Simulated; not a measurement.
# Si2Hf2P2, r2SCAN: a self-consistent calculation at fixed positions

Program: an electronic-structure code (development build), plane waves with its own PAW datasets. The cell is a known structure type with other elements put in, then strained and with its atoms displaced. It was generated, and needn't be a real material.

## Input

Lengths are in Å, energies in eV and positions fractional. Keys for the starting density, mixing and convergence are left out.

```yaml
crystal:
  lattice:
    - [4.136651, 0.099527, 0.012879]
    - [0.099527, 4.057977, 0.022914]
    - [0.021017, 0.037392, 6.849371]
  atoms:
    - { symbol: Si, position: [0.992792, 0.983473, 0.995299] }
    - { symbol: Si, position: [0.497484, 0.496901, 0.999773] }
    - { symbol: Hf, position: [0.502732, 0.00065, 0.761147] }
    - { symbol: Hf, position: [0.000961, 0.507429, 0.24726] }
    - { symbol: P, position: [0.497538, 0.995273, 0.23792] }
    - { symbol: P, position: [0.0056, 0.49826, 0.762488] }
kpoints:
  mp_grid: { grid: [4, 5, 3], shift: [0.0, 0.5, 0.0] }
magnetization:
  spin_polarized: false
scf:
  occupations: { method: cold, width: 0.0117 }
  lower_state_search: "off"
hamiltonian:
  pseudopotentials: { kind: paw }
  xc: r2scan
basis:
  ecutwfc: 500
```

## Result

- Free energy: -34260.1775 eV per cell, -5710.0296 eV per atom (its zero depends on the PAW datasets)
- Energy extrapolated to zero smearing: -34260.1775 eV per cell
- Valence electrons: 70
- k-points at the start of the run: 31
- Spin: not polarised

Electrons near each atom are the smooth valence density's integral over a sphere (radii in Å: Si 1.40, Hf 1.40, P 1.39). The spheres may overlap, only waves up to 11 Å⁻¹ are summed, and the values aren't ionic charges.

| Atom | Electrons |
|---|---|
| Si 1 | 3.77 |
| Si 2 | 3.76 |
| Hf 3 | 24.08 |
| Hf 4 | 24.01 |
| P 5 | 4.51 |
| P 6 | 4.53 |

Long-wave Fourier components of the smooth valence density, as its integral over the cell times exp(-iG·r), in electrons:

| h k l | d, Å | Re | Im |
|---|---|---|---|
| 0 0 1 | 6.849 | 9.08 | 0.05 |
| 1 0 0 | 4.133 | -0.01 | 0.14 |
| 0 1 0 | 4.054 | 0.02 | 1.13 |
| 1 0 1 | 3.548 | -1.42 | -33.4 |
| 1 0 -1 | 3.530 | -0.61 | 33.5 |
| 0 1 1 | 3.506 | 2.09 | 33.6 |
| 0 1 -1 | 3.472 | -0.08 | -33.1 |
| 0 0 2 | 3.425 | -38.8 | 2.10 |
| 1 1 0 | 2.967 | -35.7 | 1.49 |
| 1 -1 0 | 2.826 | -34.4 | -0.44 |
| 1 1 1 | 2.735 | 0.28 | 0.28 |
| 1 1 -1 | 2.711 | -0.63 | 0.19 |
| 1 0 2 | 2.644 | -0.20 | -2.75 |
| 0 1 2 | 2.630 | 0.19 | 2.10 |

This state isn't known to be the ground state.
